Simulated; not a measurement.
# Nd2Re4, LDA: a self-consistent calculation at fixed positions

Program: an electronic-structure code (development build), plane waves with its own PAW datasets. The cell is a known structure type with other elements put in, then strained and with its atoms displaced. It was generated, and needn't be a real material.

## Input

Lengths are in Å, energies in eV and positions fractional. Keys for the starting density, mixing and convergence are left out.

```yaml
crystal:
  lattice:
    - [-0.015659, 3.686756, 3.753568]
    - [3.71802, 0.016032, 3.721877]
    - [3.725019, 3.662065, 0.009033]
  atoms:
    - { symbol: Nd, position: [0.989251, 0.010402, 0.978487] }
    - { symbol: Nd, position: [0.28801, 0.245191, 0.239876] }
    - { symbol: Re, position: [0.643454, 0.637151, 0.578107] }
    - { symbol: Re, position: [0.076499, 0.642682, 0.596297] }
    - { symbol: Re, position: [0.628913, 0.638397, 0.136588] }
    - { symbol: Re, position: [0.639627, 0.129247, 0.615889] }
kpoints:
  mp_grid: { grid: [4, 4, 4], shift: [0.5, 0.0, 0.5] }
magnetization:
  spin_polarized: false
scf:
  occupations: { method: fermi_dirac, width: 0.0149 }
  lower_state_search: "off"
hamiltonian:
  pseudopotentials: { kind: paw }
  xc: lda
basis:
  ecutwfc: 420
```

## Result

- Free energy: -56714.9653 eV per cell, -9452.4942 eV per atom (its zero depends on the PAW datasets)
- Energy extrapolated to zero smearing: -56714.9530 eV per cell
- Valence electrons: 88
- k-points at the start of the run: 32
- Spin: not polarised

Electrons near each atom are the smooth valence density's integral over a sphere (radii in Å: Nd 1.40, Re 1.40). The spheres may overlap, only waves up to 11 Å⁻¹ are summed, and the values aren't ionic charges.

| Atom | Electrons |
|---|---|
| Nd 1 | 11.94 |
| Nd 2 | 11.93 |
| Re 3 | 14.36 |
| Re 4 | 14.22 |
| Re 5 | 14.20 |
| Re 6 | 14.16 |

Long-wave Fourier components of the smooth valence density, as its integral over the cell times exp(-iG·r), in electrons:

| h k l | d, Å | Re | Im |
|---|---|---|---|
| 1 0 0 | 4.311 | -4.59 | 11.6 |
| 1 1 1 | 4.287 | -4.12 | -4.53 |
| 0 0 1 | 4.272 | -9.92 | 2.33 |
| 0 1 0 | 4.262 | -3.91 | 7.40 |
| 1 1 0 | 3.733 | -3.61 | 1.76 |
| 0 1 1 | 3.729 | 4.19 | -0.08 |
| 1 0 1 | 3.666 | -2.30 | 2.08 |
| 1 0 -1 | 2.646 | 10.0 | -7.25 |
| 1 2 1 | 2.630 | 10.2 | 0.17 |
| 2 1 1 | 2.630 | 11.6 | -7.88 |
| 1 -1 0 | 2.617 | 11.0 | -3.03 |
| 1 1 2 | 2.611 | 10.1 | 3.73 |
| 0 1 -1 | 2.601 | 9.71 | -5.16 |
| 2 1 0 | 2.258 | 12.1 | 12.3 |

This state isn't known to be the ground state.
